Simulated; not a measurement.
# Se2K2Cu2, PBE0: a self-consistent calculation at fixed positions

Program: an electronic-structure code (development build), plane waves with its own PAW datasets. The cell is a known structure type with other elements put in, at an estimated volume. It was generated, and needn't be a real material.

## Input

Lengths are in Å, energies in eV and positions fractional. Keys for the starting density, mixing and convergence are left out.

```yaml
crystal:
  lattice:
    - [4.386943, 0.0, 0.0]
    - [0.0, 4.386943, 0.0]
    - [0.0, 0.0, 7.297305]
  atoms:
    - { symbol: Se, position: [0.25, 0.25, 0.723] }
    - { symbol: Se, position: [0.75, 0.75, 0.277] }
    - { symbol: K, position: [0.25, 0.25, 0.151] }
    - { symbol: K, position: [0.75, 0.75, 0.849] }
    - { symbol: Cu, position: [0.75, 0.25, 0.5] }
    - { symbol: Cu, position: [0.25, 0.75, 0.5] }
kpoints:
  mp_grid: { grid: [3, 3, 2], shift: [0, 0, 0] }
magnetization:
  spin_polarized: false
scf:
  occupations: { method: fermi_dirac }
hamiltonian:
  pseudopotentials: { kind: paw }
  xc: pbe0
basis:
  ecutwfc: 420
```

## Result

The hybrid ran on the mesh above. Its free energy and density were then corrected to a 4×4×3 mesh, by adding the change that a PBE run showed between the two meshes.

- Free energy: -27271.4276 eV per cell, -4545.2379 eV per atom (its zero depends on the PAW datasets)
- Valence electrons: 88
- k-points at the start of the run: 6
- Spin: not polarised

Electrons near each atom are the smooth valence density's integral over a sphere (radii in Å: Se 1.40, K 1.40, Cu 1.40). The spheres may overlap, only waves up to 11 Å⁻¹ are summed, and the values aren't ionic charges.

| Atom | Electrons |
|---|---|
| Se 1 | 15.00 |
| Se 2 | 15.00 |
| K 3 | 7.89 |
| K 4 | 7.89 |
| Cu 5 | 18.20 |
| Cu 6 | 18.20 |

Long-wave Fourier components of the smooth valence density, as the integral over the cell of the density times exp(-iG·r), in electrons:

| h k l | d, Å | Re | Im |
|---|---|---|---|
| 0 0 1 | 7.297 | -32.0 | 0.00 |
| 0 1 1 | 3.760 | 14.7 | 0.00 |
| 0 1 -1 | 3.760 | -14.7 | 0.00 |
| 1 0 1 | 3.760 | 14.7 | 0.00 |
| 1 0 -1 | 3.760 | -14.7 | 0.00 |
| 0 0 2 | 3.649 | 4.49 | 0.00 |
| 1 1 0 | 3.102 | -3.03 | 0.00 |
| 1 -1 0 | 3.102 | 3.03 | 0.00 |
| 1 1 1 | 2.855 | -30.8 | 0.00 |
| 1 1 -1 | 2.855 | -30.8 | 0.00 |
| 1 -1 1 | 2.855 | 30.8 | 0.00 |
| 1 -1 -1 | 2.855 | 30.8 | 0.00 |
| 0 1 2 | 2.805 | -15.8 | 0.00 |
| 0 1 -2 | 2.805 | 15.8 | 0.00 |

This state isn't known to be the ground state.
